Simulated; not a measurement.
# W2O8Cd2, r2SCAN: a self-consistent calculation at fixed positions

Program: an electronic-structure code (development build), plane waves with its own PAW datasets. The cell is disordered. It was generated, and needn't be a real material.

## Input

Lengths are in Å, energies in eV and positions fractional. Keys for the starting density, mixing and convergence are left out.

```yaml
crystal:
  lattice:
    - [4.596427, 0.697212, -1.216806]
    - [-0.364896, 7.074817, 0.115572]
    - [0.478837, 0.566576, 4.637687]
  atoms:
    - { symbol: W, position: [0.250482, 0.609037, 0.052809] }
    - { symbol: W, position: [0.197289, 0.037875, 0.499026] }
    - { symbol: O, position: [0.045434, 0.4696, 0.491043] }
    - { symbol: O, position: [0.657708, 0.332723, 0.898276] }
    - { symbol: O, position: [0.436294, 0.454316, 0.56004] }
    - { symbol: O, position: [0.451356, 0.265554, 0.200369] }
    - { symbol: O, position: [0.993385, 0.172348, 0.978569] }
    - { symbol: O, position: [0.264113, 0.298157, 0.812174] }
    - { symbol: O, position: [0.724605, 0.116838, 0.650509] }
    - { symbol: O, position: [0.728241, 0.429189, 0.245373] }
    - { symbol: Cd, position: [0.658374, 0.963528, 0.115274] }
    - { symbol: Cd, position: [0.685343, 0.71767, 0.666623] }
kpoints:
  mp_grid: { grid: [4, 3, 4], shift: [0.5, 0.0, 0.5] }
magnetization:
  spin_polarized: false
scf:
  occupations: { method: fermi_dirac, width: 0.1481 }
  lower_state_search: "off"
hamiltonian:
  pseudopotentials: { kind: paw }
  xc: r2scan
basis:
  ecutwfc: 500
```

## Result

- Free energy: -41839.7374 eV per cell, -3486.6448 eV per atom (its zero depends on the PAW datasets)
- Energy extrapolated to zero smearing: -41839.3556 eV per cell
- Valence electrons: 116
- k-points at the start of the run: 24
- Spin: not polarised

Electrons near each atom are the smooth valence density's integral over a sphere (radii in Å: W 1.40, O 0.95, Cd 1.40). The spheres may overlap, only waves up to 11 Å⁻¹ are summed, and the values aren't ionic charges.

| Atom | Electrons |
|---|---|
| W 1 | 11.67 |
| W 2 | 11.66 |
| O 3 | 5.36 |
| O 4 | 5.34 |
| O 5 | 5.42 |
| O 6 | 5.42 |
| O 7 | 5.39 |
| O 8 | 5.37 |
| O 9 | 5.40 |
| O 10 | 5.34 |
| Cd 11 | 18.67 |
| Cd 12 | 18.67 |

Long-wave Fourier components of the smooth valence density, as its integral over the cell times exp(-iG·r), in electrons:

| h k l | d, Å | Re | Im |
|---|---|---|---|
| 0 1 0 | 6.980 | 2.35 | -2.80 |
| 1 0 0 | 4.732 | -16.7 | 14.0 |
| 0 0 1 | 4.604 | 3.37 | 4.25 |
| 1 1 0 | 4.136 | -11.2 | 6.24 |
| 0 1 1 | 4.130 | -1.55 | -10.8 |
| 1 -1 0 | 3.729 | 10.5 | 14.6 |
| 0 1 -1 | 3.609 | 9.23 | 2.13 |
| 1 0 -1 | 3.577 | -0.37 | 2.58 |
| 0 2 0 | 3.490 | 6.86 | -4.21 |
| 1 -1 -1 | 3.221 | -13.2 | -2.02 |
| 1 1 -1 | 3.146 | -4.46 | 20.7 |
| 1 0 1 | 3.079 | -8.16 | 5.11 |
| 1 1 1 | 3.012 | 15.4 | 12.8 |
| 0 2 1 | 2.999 | 4.98 | -18.1 |

This state isn't known to be the ground state.
